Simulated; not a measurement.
# O4Zr2, a composed functional: a self-consistent calculation at fixed positions

Program: an electronic-structure code (development build), plane waves with its own PAW datasets. The cell is strained, with displaced atoms. It was generated, and needn't be a real material.

## Input

Lengths are in Å, energies in eV and positions fractional. Keys for the starting density, mixing and convergence are left out.

```yaml
crystal:
  lattice:
    - [3.65838666, -0.01032488, -0.00911525]
    - [-0.01032488, 3.66237154, -0.01587432]
    - [-0.01315102, -0.02290266, 5.2808925]
  atoms:
    - { symbol: O, position: [0.99498381, 0.50715681, 0.04582273] }
    - { symbol: O, position: [0.01455803, 0.49341524, 0.55502307] }
    - { symbol: O, position: [0.50037233, 0.01024521, 0.44388226] }
    - { symbol: O, position: [0.50506571, 0.98877341, 0.94446139] }
    - { symbol: Zr, position: [0.0056245, 0.00902129, 0.99734268] }
    - { symbol: Zr, position: [0.50994837, 0.50419192, 0.50623253] }
kpoints:
  mp_grid: { grid: [5, 5, 4], shift: [0.0, 0.0, 0.0] }
magnetization:
  spin_polarized: false
scf:
  occupations: { method: cold, width: 0.0122 }
  lower_state_search: "off"
hamiltonian:
  pseudopotentials: { kind: paw }
  xc: { exchange: { slater: 0.67, rpw86: 0.33 }, correlation: pbe }
basis:
  ecutwfc: 420
```

## Result

- Free energy: -10418.6212 eV per cell, -1736.4369 eV per atom (its zero depends on the PAW datasets)
- Energy extrapolated to zero smearing: -10418.6212 eV per cell
- Valence electrons: 48
- k-points at the start of the run: 51
- Spin: not polarised

Electrons near each atom are the smooth valence density's integral over a sphere (radii in Å: O 0.95, Zr 1.40). The spheres may overlap, only waves up to 11 Å⁻¹ are summed, and the values aren't ionic charges.

| Atom | Electrons |
|---|---|
| O 1 | 5.91 |
| O 2 | 5.91 |
| O 3 | 5.89 |
| O 4 | 5.90 |
| Zr 5 | 11.56 |
| Zr 6 | 11.54 |

Long-wave Fourier components of the smooth valence density, as its integral over the cell times exp(-iG·r), in electrons:

| h k l | d, Å | Re | Im |
|---|---|---|---|
| 0 0 1 | 5.281 | 0.12 | 0.79 |
| 0 1 0 | 3.662 | -0.03 | -0.17 |
| 1 0 0 | 3.658 | -0.01 | 0.06 |
| 0 1 -1 | 3.022 | 11.9 | 0.85 |
| 1 0 -1 | 3.014 | 11.8 | -0.05 |
| 1 0 1 | 3.000 | 12.0 | 0.20 |
| 0 1 1 | 2.997 | 11.6 | 0.06 |
| 0 0 2 | 2.640 | 23.5 | 0.21 |
| 1 -1 0 | 2.596 | -6.48 | 0.32 |
| 1 1 0 | 2.581 | -6.56 | -0.50 |
| 1 -1 1 | 2.332 | -0.52 | 0.14 |
| 1 1 -1 | 2.328 | -0.18 | -0.55 |
| 1 -1 -1 | 2.327 | 0.37 | 0.02 |
| 1 1 1 | 2.310 | 0.03 | -0.46 |

This state isn't known to be the ground state.
